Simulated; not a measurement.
# S2O2Pt, PBE: a self-consistent calculation at fixed positions

Program: an electronic-structure code (development build), plane waves with its own PAW datasets. The cell is a known structure type with other elements put in, at an estimated volume. It was generated, and needn't be a real material.

## Input

Lengths are in Å, energies in eV and positions fractional. Keys for the starting density, mixing and convergence are left out.

```yaml
crystal:
  lattice:
    - [0.0, 3.128302, 0.0]
    - [4.598675, 0.0, 0.0]
    - [2.299337, 1.564151, -4.808298]
  atoms:
    - { symbol: S, position: [0.32, 0.32, 0.36] }
    - { symbol: S, position: [0.68, 0.68, 0.64] }
    - { symbol: O, position: [0.36, 0.86, 0.28] }
    - { symbol: O, position: [0.64, 0.14, 0.72] }
    - { symbol: Pt, position: [0.0, 0.0, 0.0] }
kpoints:
  mp_grid: { grid: [6, 4, 4], shift: [0.0, 0.0, 0.5] }
magnetization:
  spin_polarized: false
scf:
  occupations: { method: fermi_dirac }
  lower_state_search: "off"
hamiltonian:
  pseudopotentials: { kind: paw }
  xc: pbe
basis:
  ecutwfc: 420
```

## Result

- Free energy: -15452.2044 eV per cell, -3090.4409 eV per atom (its zero depends on the PAW datasets)
- Energy extrapolated to zero smearing: -15452.1248 eV per cell
- Valence electrons: 42
- k-points at the start of the run: 32
- Spin: not polarised

Electrons near each atom are the smooth valence density's integral over a sphere (radii in Å: S 1.32, O 0.95, Pt 1.40). The spheres may overlap, only waves up to 11 Å⁻¹ are summed, and the values aren't ionic charges.

| Atom | Electrons |
|---|---|
| S 1 | 4.87 |
| S 2 | 4.87 |
| O 3 | 5.53 |
| O 4 | 5.53 |
| Pt 5 | 17.07 |

Long-wave Fourier components of the smooth valence density, as its integral over the cell times exp(-iG·r), in electrons:

| h k l | d, Å | Re | Im |
|---|---|---|---|
| 0 0 1 | 4.808 | 7.19 | 0.00 |
| 0 1 0 | 4.149 | 16.6 | 0.00 |
| 0 1 1 | 4.149 | 16.6 | 0.00 |
| 1 0 0 | 2.975 | 3.26 | 0.00 |
| 1 0 1 | 2.975 | 3.26 | 0.00 |
| 0 1 2 | 2.630 | 6.20 | 0.00 |
| 0 1 -1 | 2.630 | 6.20 | 0.00 |
| 1 1 1 | 2.587 | 5.16 | 0.00 |
| 1 -1 0 | 2.587 | 5.16 | 0.00 |
| 0 0 2 | 2.404 | 1.24 | 0.00 |
| 0 2 1 | 2.299 | 17.6 | 0.00 |
| 1 1 0 | 2.278 | 7.59 | 0.00 |
| 1 1 2 | 2.278 | 7.59 | 0.00 |
| 1 -1 1 | 2.278 | 7.59 | 0.00 |

This state isn't known to be the ground state.
